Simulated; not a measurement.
# Yb4Si8Li4, PBE: a self-consistent calculation at fixed positions

Program: an electronic-structure code (development build), plane waves with its own PAW datasets. The cell is a known structure type with other elements put in, at an estimated volume. It was generated, and needn't be a real material.

## Input

Lengths are in Å, energies in eV and positions fractional. Keys for the starting density, mixing and convergence are left out.

```yaml
crystal:
  lattice:
    - [7.795649, 0.0, 0.0]
    - [0.0, 3.812297, 0.0]
    - [0.0, 0.0, 10.333972]
  atoms:
    - { symbol: Yb, position: [0.13469, 0.25, 0.36364] }
    - { symbol: Yb, position: [0.36531, 0.75, 0.86364] }
    - { symbol: Yb, position: [0.63469, 0.25, 0.13636] }
    - { symbol: Yb, position: [0.86531, 0.75, 0.63636] }
    - { symbol: Si, position: [0.15428, 0.25, 0.68111] }
    - { symbol: Si, position: [0.34572, 0.75, 0.18111] }
    - { symbol: Si, position: [0.65428, 0.25, 0.81889] }
    - { symbol: Si, position: [0.84572, 0.75, 0.31889] }
    - { symbol: Si, position: [0.23285, 0.25, 0.06243] }
    - { symbol: Si, position: [0.26715, 0.75, 0.56243] }
    - { symbol: Si, position: [0.73285, 0.25, 0.43757] }
    - { symbol: Si, position: [0.76715, 0.75, 0.93757] }
    - { symbol: Li, position: [0.489, 0.25, 0.6113] }
    - { symbol: Li, position: [0.011, 0.75, 0.1113] }
    - { symbol: Li, position: [0.989, 0.25, 0.8887] }
    - { symbol: Li, position: [0.511, 0.75, 0.3887] }
kpoints:
  mp_grid: { grid: [3, 5, 2], shift: [0.5, 0.0, 0.0] }
magnetization:
  spin_polarized: false
scf:
  occupations: { method: fermi_dirac }
  lower_state_search: "off"
hamiltonian:
  pseudopotentials: { kind: paw }
  xc: pbe
basis:
  ecutwfc: 420
```

## Result

- Free energy: -61092.9713 eV per cell, -3818.3107 eV per atom (its zero depends on the PAW datasets)
- Energy extrapolated to zero smearing: -61092.7200 eV per cell
- Valence electrons: 140
- k-points at the start of the run: 12
- Spin: not polarised

Electrons near each atom are the smooth valence density's integral over a sphere (radii in Å: Yb 1.40, Si 1.40, Li 1.40). The spheres may overlap, only waves up to 11 Å⁻¹ are summed, and the values aren't ionic charges.

| Atom | Electrons |
|---|---|
| Yb 1 | 22.02 |
| Yb 2 | 22.02 |
| Yb 3 | 22.02 |
| Yb 4 | 22.02 |
| Si 5 | 3.37 |
| Si 6 | 3.37 |
| Si 7 | 3.37 |
| Si 8 | 3.37 |
| Si 9 | 3.38 |
| Si 10 | 3.38 |
| Si 11 | 3.38 |
| Si 12 | 3.38 |
| Li 13 | 2.92 |
| Li 14 | 2.92 |
| Li 15 | 2.92 |
| Li 16 | 2.92 |

Long-wave Fourier components of the smooth valence density, as its integral over the cell times exp(-iG·r), in electrons:

| h k l | d, Å | Re | Im |
|---|---|---|---|
| 1 0 1 | 6.223 | -31.2 | 0.00 |
| 1 0 -1 | 6.223 | -31.2 | 0.00 |
| 0 0 2 | 5.167 | -9.41 | 0.00 |
| 1 0 2 | 4.307 | 45.4 | 0.00 |
| 1 0 -2 | 4.307 | -45.4 | 0.00 |
| 2 0 0 | 3.898 | -10.6 | 0.00 |
| 2 0 1 | 3.647 | -50.2 | 0.00 |
| 2 0 -1 | 3.647 | 50.2 | 0.00 |
| 0 1 1 | 3.577 | -45.3 | 0.00 |
| 0 1 -1 | 3.577 | 45.3 | 0.00 |
| 1 1 1 | 3.251 | 30.8 | 0.00 |
| 1 1 -1 | 3.251 | 30.8 | 0.00 |
| 1 -1 1 | 3.251 | -30.8 | 0.00 |
| 1 -1 -1 | 3.251 | -30.8 | 0.00 |

This state isn't known to be the ground state.
